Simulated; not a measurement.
# O6Cr2, PBE +U with spin-orbit coupling: a self-consistent calculation at fixed positions

Program: an electronic-structure code (development build), plane waves with its own PAW datasets. The cell is strained, with displaced atoms. It was generated, and needn't be a real material.

## Input

Lengths are in Å, energies in eV and positions fractional. Keys for the starting density, mixing and convergence are left out.

```yaml
crystal:
  lattice:
    - [2.37368025, 4.1954902, -0.03069035]
    - [2.41279436, -4.21738076, -0.03790477]
    - [0.08225971, -0.00484193, -5.6560502]
  atoms:
    - { symbol: O, position: [0.14643086, 0.4622094, 0.75065226] }
    - { symbol: O, position: [0.45876901, 0.14213925, 0.24928707] }
    - { symbol: Cr, position: [0.90431881, 0.10140184, 0.75532604], spin: 3, spin_axis: [0.01454, -0.00086, -0.99989] }
    - { symbol: Cr, position: [0.09865659, 0.90089612, 0.24724661], spin: 3, spin_axis: [0.01454, -0.00086, -0.99989] }
    - { symbol: O, position: [0.88766837, 0.88474941, 0.00198183] }
    - { symbol: O, position: [0.88358454, 0.88236234, 0.49929688] }
    - { symbol: O, position: [0.65962911, 0.21005575, 0.75288492] }
    - { symbol: O, position: [0.21046466, 0.66084855, 0.24780561] }
kpoints:
  mp_grid: { grid: [4, 4, 3], shift: [0.0, 0.5, 0.5] }
magnetization:
  noncollinear: true
  spin_orbit: true
scf:
  occupations: { method: cold, width: 0.102 }
hamiltonian:
  pseudopotentials: { kind: paw_fr }
  xc: pbe
  hubbard:
    projectors: all-electron-ortho-atomic
    sites: [{ species: Cr, l: d, u: 5.39, j: 0.46 }]
basis:
  ecutwfc: 420
```

## Result

- Free energy: -10143.1842 eV per cell, -1267.8980 eV per atom (its zero depends on the PAW datasets)
- Energy extrapolated to zero smearing: -10143.1842 eV per cell
- Valence electrons: 64
- k-points at the start of the run: 48
- Spin: spinor wavefunctions, with every site's spin moment under 0.01 μB

Electrons near each atom are the smooth valence density's integral over a sphere (radii in Å: O 0.95, Cr 1.40). The spheres may overlap, only waves up to 11 Å⁻¹ are summed, and the values aren't ionic charges.

| Atom | Electrons |
|---|---|
| O 1 | 5.75 |
| O 2 | 5.78 |
| Cr 3 | 17.16 |
| Cr 4 | 17.43 |
| O 5 | 5.82 |
| O 6 | 5.75 |
| O 7 | 5.77 |
| O 8 | 5.79 |

Eigenvalues of the Hubbard occupation matrices (spin and orbital together):

- Cr 3 3d: 0.39 0.39 0.42 0.42 0.42 0.42 0.45 0.46 0.49 0.49
- Cr 4 3d: 0.39 0.39 0.42 0.42 0.43 0.43 0.45 0.45 0.49 0.49

Long-wave Fourier components of the smooth valence density, as its integral over the cell times exp(-iG·r), in electrons:

| h k l | d, Å | Re | Im |
|---|---|---|---|
| 0 0 1 | 5.654 | 0.81 | -0.12 |
| 1 -1 0 | 4.206 | 3.43 | -0.17 |
| 0 1 0 | 4.176 | 21.9 | 0.96 |
| 1 0 0 | 4.143 | 22.0 | 0.58 |
| 0 1 1 | 3.401 | 18.1 | -4.25 |
| 1 0 1 | 3.381 | -16.8 | 3.76 |
| 1 -1 -1 | 3.377 | 24.2 | 0.10 |
| 1 -1 1 | 3.372 | -24.2 | 0.08 |
| 0 1 -1 | 3.318 | -17.0 | 3.80 |
| 1 0 -1 | 3.304 | 17.4 | -3.76 |
| 0 0 2 | 2.827 | -26.0 | 0.26 |
| 1 -2 0 | 2.429 | 6.17 | -13.4 |
| 2 -1 0 | 2.410 | 6.66 | 13.0 |
| 1 1 0 | 2.392 | 15.7 | 16.9 |

This state isn't known to be the ground state.
